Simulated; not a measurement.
# O6Tb4Si2, a composed functional: a self-consistent calculation at fixed positions

Program: an electronic-structure code (development build), plane waves with its own PAW datasets. The cell is a known structure type with other elements put in, at an estimated volume. It was generated, and needn't be a real material.

## Input

Lengths are in Å, energies in eV and positions fractional. Keys for the starting density, mixing and convergence are left out.

```yaml
crystal:
  lattice:
    - [6.44129217, 0.0, 0.0]
    - [3.22064559, -5.62705425, 0.0]
    - [0.0, 0.0, -5.09287342]
  atoms:
    - { symbol: O, position: [0.421, 0.726, 0.0] }
    - { symbol: O, position: [0.579, 0.274, 0.5] }
    - { symbol: O, position: [0.853, 0.726, 0.5] }
    - { symbol: O, position: [0.147, 0.274, 0.0] }
    - { symbol: Tb, position: [0.503, 0.66, 0.445] }
    - { symbol: Tb, position: [0.497, 0.34, 0.945] }
    - { symbol: Tb, position: [0.837, 0.66, 0.945] }
    - { symbol: Tb, position: [0.163, 0.34, 0.445] }
    - { symbol: Si, position: [0.14, 0.0, 0.875] }
    - { symbol: Si, position: [0.86, 0.0, 0.375] }
    - { symbol: O, position: [0.14, 0.0, 0.5] }
    - { symbol: O, position: [0.86, 0.0, 0.0] }
kpoints:
  mp_grid: { grid: [3, 3, 4], shift: [0.0, 0.0, 0.0] }
magnetization:
  spin_polarized: false
scf:
  occupations: { method: fermi_dirac }
  lower_state_search: "off"
hamiltonian:
  pseudopotentials: { kind: paw }
  xc: { exchange: { slater: 0.77, rpbe: 0.23 }, correlation: lyp }
basis:
  ecutwfc: 420
```

## Result

- Free energy: -43393.8706 eV per cell, -3616.1559 eV per atom (its zero depends on the PAW datasets)
- Energy extrapolated to zero smearing: -43392.3762 eV per cell
- Valence electrons: 120
- k-points at the start of the run: 12
- Spin: not polarised

Electrons near each atom are the smooth valence density's integral over a sphere (radii in Å: O 0.95, Tb 1.40, Si 1.40). The spheres may overlap, only waves up to 11 Å⁻¹ are summed, and the values aren't ionic charges.

| Atom | Electrons |
|---|---|
| O 1 | 5.64 |
| O 2 | 5.64 |
| O 3 | 5.64 |
| O 4 | 5.64 |
| Tb 5 | 17.08 |
| Tb 6 | 17.08 |
| Tb 7 | 17.08 |
| Tb 8 | 17.08 |
| Si 9 | 4.02 |
| Si 10 | 4.02 |
| O 11 | 5.71 |
| O 12 | 5.71 |

Long-wave Fourier components of the smooth valence density, as its integral over the cell times exp(-iG·r), in electrons:

| h k l | d, Å | Re | Im |
|---|---|---|---|
| 0 1 0 | 5.627 | -21.6 | 0.00 |
| 1 0 0 | 5.590 | -8.10 | 0.00 |
| 1 1 0 | 5.590 | -8.10 | 0.00 |
| 1 0 1 | 3.765 | -5.93 | 14.5 |
| 1 0 -1 | 3.765 | 5.93 | 14.5 |
| 1 1 1 | 3.765 | -5.93 | 14.5 |
| 1 1 -1 | 3.765 | 5.93 | 14.5 |
| 1 2 0 | 3.242 | 35.2 | 0.00 |
| 1 -1 0 | 3.242 | 35.2 | 0.00 |
| 2 1 0 | 3.221 | -43.8 | 0.00 |
| 0 2 0 | 2.813 | -25.2 | 0.00 |
| 2 0 0 | 2.795 | 12.4 | 0.00 |
| 2 2 0 | 2.795 | 12.4 | 0.00 |
| 1 2 1 | 2.735 | 13.5 | -15.9 |

This state isn't known to be the ground state.
